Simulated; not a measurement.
# SeRb, a composed functional: a self-consistent calculation at fixed positions

Program: an electronic-structure code (development build), plane waves with its own PAW datasets. The system is an isolated atom, molecule or cluster in a periodic box.

## Input

Lengths are in Å, energies in eV and positions fractional. Keys for the starting density, mixing and convergence are left out.

```yaml
crystal:
  lattice:
    - [10.6529, 0.0, 0.0]
    - [0.0, 11.156211, 0.0]
    - [0.0, 0.0, 9.632454]
  atoms:
    - { symbol: Se, position: [0.887576, 0.914808, 0.340926] }
    - { symbol: Rb, position: [0.112301, 0.017909, 0.202025] }
kpoints:
  mp_grid: { grid: [1, 1, 1], shift: [0.0, 0.0, 0.0] }
magnetization:
  spin_polarized: false
scf:
  occupations: { method: fermi_dirac, width: 0.0519 }
  lower_state_search: "off"
hamiltonian:
  pseudopotentials: { kind: paw }
  xc:
    exchange: { pbe: { weight: 1.0, kappa: 0.524, mu: 0.1824 } }
    correlation: lda
basis:
  ecutwfc: 420
```

## Result

- Free energy: -8766.4301 eV per cell, -4383.2150 eV per atom (its zero depends on the PAW datasets)
- Energy extrapolated to zero smearing: -8766.3628 eV per cell
- Valence electrons: 25
- k-points at the start of the run: 1
- Spin: not polarised

Electrons near each atom are the smooth valence density's integral over a sphere (radii in Å: Se 1.40, Rb 1.40). The spheres may overlap, only waves up to 11 Å⁻¹ are summed, and the values aren't ionic charges.

| Atom | Electrons |
|---|---|
| Se 1 | 14.74 |
| Rb 2 | 7.45 |

Long-wave Fourier components of the smooth valence density, as its integral over the cell times exp(-iG·r), in electrons:

| h k l | d, Å | Re | Im |
|---|---|---|---|
| 0 1 0 | 11.156 | 21.6 | 7.28 |
| 1 0 0 | 10.653 | 18.1 | 5.29 |
| 0 0 1 | 9.633 | -6.25 | -20.7 |
| 1 1 0 | 7.705 | 10.1 | 9.13 |
| 1 -1 0 | 7.705 | 21.3 | -1.56 |
| 0 1 1 | 7.291 | 0.83 | -22.4 |
| 0 1 -1 | 7.291 | -10.7 | 13.6 |
| 1 0 1 | 7.145 | -0.85 | -21.8 |
| 1 0 -1 | 7.145 | -8.38 | 8.35 |
| 1 1 1 | 6.017 | 5.62 | -17.5 |
| 1 1 -1 | 6.017 | -8.04 | -0.40 |
| 1 -1 1 | 6.017 | -7.70 | -20.1 |
| 1 -1 -1 | 6.017 | -4.45 | 15.1 |
| 0 2 0 | 5.578 | 13.5 | 11.1 |

This state isn't known to be the ground state.
